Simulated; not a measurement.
# AuReO12Mg2Sr4, BLYP: a self-consistent calculation at fixed positions

Program: an electronic-structure code (development build), plane waves with its own PAW datasets. The cell is a crystal's, with a point defect. It was generated, and needn't be a real material.

## Input

Lengths are in Å, energies in eV and positions fractional. Keys for the starting density, mixing and convergence are left out.

```yaml
crystal:
  lattice:
    - [-2.865949, 2.857219, 4.071931]
    - [5.723887, 0.014019, -0.015489]
    - [2.893986, 8.621218, -4.087064]
  atoms:
    - { symbol: Au, position: [0.016874, 0.012722, 0.987567] }
    - { symbol: Re, position: [0.491002, 0.994705, 0.508902] }
    - { symbol: O, position: [0.151144, 0.287994, 0.133072] }
    - { symbol: O, position: [0.654889, 0.288158, 0.625039] }
    - { symbol: O, position: [0.131285, 0.781396, 0.11315] }
    - { symbol: O, position: [0.645714, 0.766452, 0.602612] }
    - { symbol: O, position: [0.337996, 0.725592, 0.365149] }
    - { symbol: O, position: [0.8761, 0.764964, 0.868092] }
    - { symbol: O, position: [0.406556, 0.243093, 0.362349] }
    - { symbol: O, position: [0.91794, 0.272475, 0.858224] }
    - { symbol: Mg, position: [0.273011, 0.530105, 0.242804] }
    - { symbol: Mg, position: [0.760607, 0.494136, 0.757441] }
    - { symbol: O, position: [0.355177, 0.226694, 0.886958] }
    - { symbol: O, position: [0.878171, 0.250548, 0.36919] }
    - { symbol: O, position: [0.148097, 0.785996, 0.625479] }
    - { symbol: O, position: [0.626648, 0.754889, 0.1302] }
    - { symbol: Sr, position: [0.123046, 0.248666, 0.625836] }
    - { symbol: Sr, position: [0.606011, 0.254559, 0.140755] }
    - { symbol: Sr, position: [0.356707, 0.74376, 0.889806] }
    - { symbol: Sr, position: [0.909074, 0.769493, 0.382588] }
kpoints:
  mp_grid: { grid: [4, 4, 2], shift: [0.5, 0.5, 0.5] }
magnetization:
  spin_polarized: false
scf:
  occupations: { method: fermi_dirac }
  lower_state_search: "off"
hamiltonian:
  pseudopotentials: { kind: paw }
  xc: blyp
total_charge: -1
basis:
  ecutwfc: 420
```

## Result

- Free energy: -48982.0244 eV per cell, -2449.1012 eV per atom (its zero depends on the PAW datasets)
- Energy extrapolated to zero smearing: -48981.9333 eV per cell
- Valence electrons: 167
- k-points at the start of the run: 16
- Spin: not polarised

Electrons near each atom are the smooth valence density's integral over a sphere (radii in Å: Au 1.40, Re 1.40, O 0.95, Mg 1.40, Sr 1.40). The spheres may overlap, only waves up to 11 Å⁻¹ are summed, and the values aren't ionic charges.

| Atom | Electrons |
|---|---|
| Au 1 | 18.73 |
| Re 2 | 13.97 |
| O 3 | 5.62 |
| O 4 | 5.67 |
| O 5 | 5.73 |
| O 6 | 5.70 |
| O 7 | 5.68 |
| O 8 | 5.69 |
| O 9 | 5.70 |
| O 10 | 5.73 |
| Mg 11 | 10.45 |
| Mg 12 | 9.85 |
| O 13 | 5.82 |
| O 14 | 5.64 |
| O 15 | 5.76 |
| O 16 | 5.66 |
| Sr 17 | 8.02 |
| Sr 18 | 8.04 |
| Sr 19 | 8.02 |
| Sr 20 | 8.03 |

Long-wave Fourier components of the smooth valence density, as its integral over the cell times exp(-iG·r), in electrons:

| h k l | d, Å | Re | Im |
|---|---|---|---|
| 0 0 1 | 9.391 | 4.47 | 0.06 |
| 1 0 0 | 4.899 | 5.99 | -6.19 |
| 0 1 1 | 4.886 | 4.35 | 1.31 |
| 1 -1 0 | 4.882 | 2.90 | -3.09 |
| 0 0 2 | 4.696 | 8.43 | 1.11 |
| 1 -1 -1 | 4.693 | 11.5 | -0.46 |
| 1 0 1 | 4.684 | 6.95 | 1.38 |
| 0 1 0 | 4.670 | 10.3 | 0.37 |
| 1 0 -1 | 4.068 | 35.4 | -11.3 |
| 0 1 2 | 4.063 | 36.7 | 5.06 |
| 1 -1 1 | 4.043 | 36.4 | 1.52 |
| 1 -1 -2 | 3.739 | 4.94 | -1.29 |
| 1 0 2 | 3.722 | 4.26 | 3.54 |
| 0 1 -1 | 3.713 | 0.92 | -3.01 |

This state isn't known to be the ground state.
